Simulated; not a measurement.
# Te6Nb3, PBEsol: a self-consistent calculation at fixed positions

Program: an electronic-structure code (development build), plane waves with its own PAW datasets. The cell is a crystal's, with a point defect. It was generated, and needn't be a real material.

## Input

Lengths are in Å, energies in eV and positions fractional. Keys for the starting density, mixing and convergence are left out.

```yaml
crystal:
  lattice:
    - [0.016923, 3.679224, 0.011019]
    - [3.150632, -1.804936, 6.813756]
    - [6.660464, 0.010373, -6.812836]
  atoms:
    - { symbol: Te, position: [0.337078, 0.586479, 0.372517] }
    - { symbol: Te, position: [0.704863, 0.382714, 0.608033] }
    - { symbol: Te, position: [0.984904, 0.029116, 0.699488] }
    - { symbol: Nb, position: [0.011648, 0.035327, 0.309193] }
    - { symbol: Te, position: [0.637743, 0.30229, 0.000978] }
    - { symbol: Te, position: [0.304225, 0.695872, 0.976925] }
    - { symbol: Te, position: [0.60786, 0.289117, 0.318548] }
    - { symbol: Nb, position: [0.372574, 0.726856, 0.701333] }
    - { symbol: Nb, position: [0.999456, 0.023484, 0.017721] }
kpoints:
  mp_grid: { grid: [5, 3, 2], shift: [0.5, 0.5, 0.5] }
magnetization:
  spin_polarized: false
scf:
  occupations: { method: fermi_dirac, width: 0.0198 }
  lower_state_search: "off"
hamiltonian:
  pseudopotentials: { kind: paw }
  xc: pbesol
basis:
  ecutwfc: 420
```

## Result

- Free energy: -54892.4777 eV per cell, -6099.1642 eV per atom (its zero depends on the PAW datasets)
- Energy extrapolated to zero smearing: -54892.4722 eV per cell
- Valence electrons: 135
- k-points at the start of the run: 15
- Spin: not polarised

Electrons near each atom are the smooth valence density's integral over a sphere (radii in Å: Te 1.40, Nb 1.40). The spheres may overlap, only waves up to 11 Å⁻¹ are summed, and the values aren't ionic charges.

| Atom | Electrons |
|---|---|
| Te 1 | 14.16 |
| Te 2 | 14.14 |
| Te 3 | 14.05 |
| Nb 4 | 11.30 |
| Te 5 | 14.13 |
| Te 6 | 14.09 |
| Te 7 | 14.47 |
| Nb 8 | 11.12 |
| Nb 9 | 11.22 |

Long-wave Fourier components of the smooth valence density, as its integral over the cell times exp(-iG·r), in electrons:

| h k l | d, Å | Re | Im |
|---|---|---|---|
| 0 0 1 | 8.907 | 0.78 | 0.29 |
| 0 1 0 | 7.026 | -0.94 | -11.6 |
| 0 1 -1 | 6.817 | 25.9 | -0.33 |
| 0 1 1 | 4.756 | -1.53 | 8.65 |
| 0 1 -2 | 4.565 | -10.2 | 6.96 |
| 0 0 2 | 4.454 | 2.86 | 4.35 |
| 0 2 -1 | 3.754 | -7.28 | -2.13 |
| 1 0 0 | 3.568 | -6.38 | 0.53 |
| 1 -1 0 | 3.550 | -1.68 | 0.64 |
| 0 2 0 | 3.513 | -2.97 | -6.00 |
| 1 0 -1 | 3.414 | 4.04 | -10.1 |
| 1 -1 1 | 3.411 | -8.31 | -3.49 |
| 0 2 -2 | 3.409 | -25.7 | 8.52 |
| 0 1 2 | 3.273 | -14.8 | -6.08 |

This state isn't known to be the ground state.
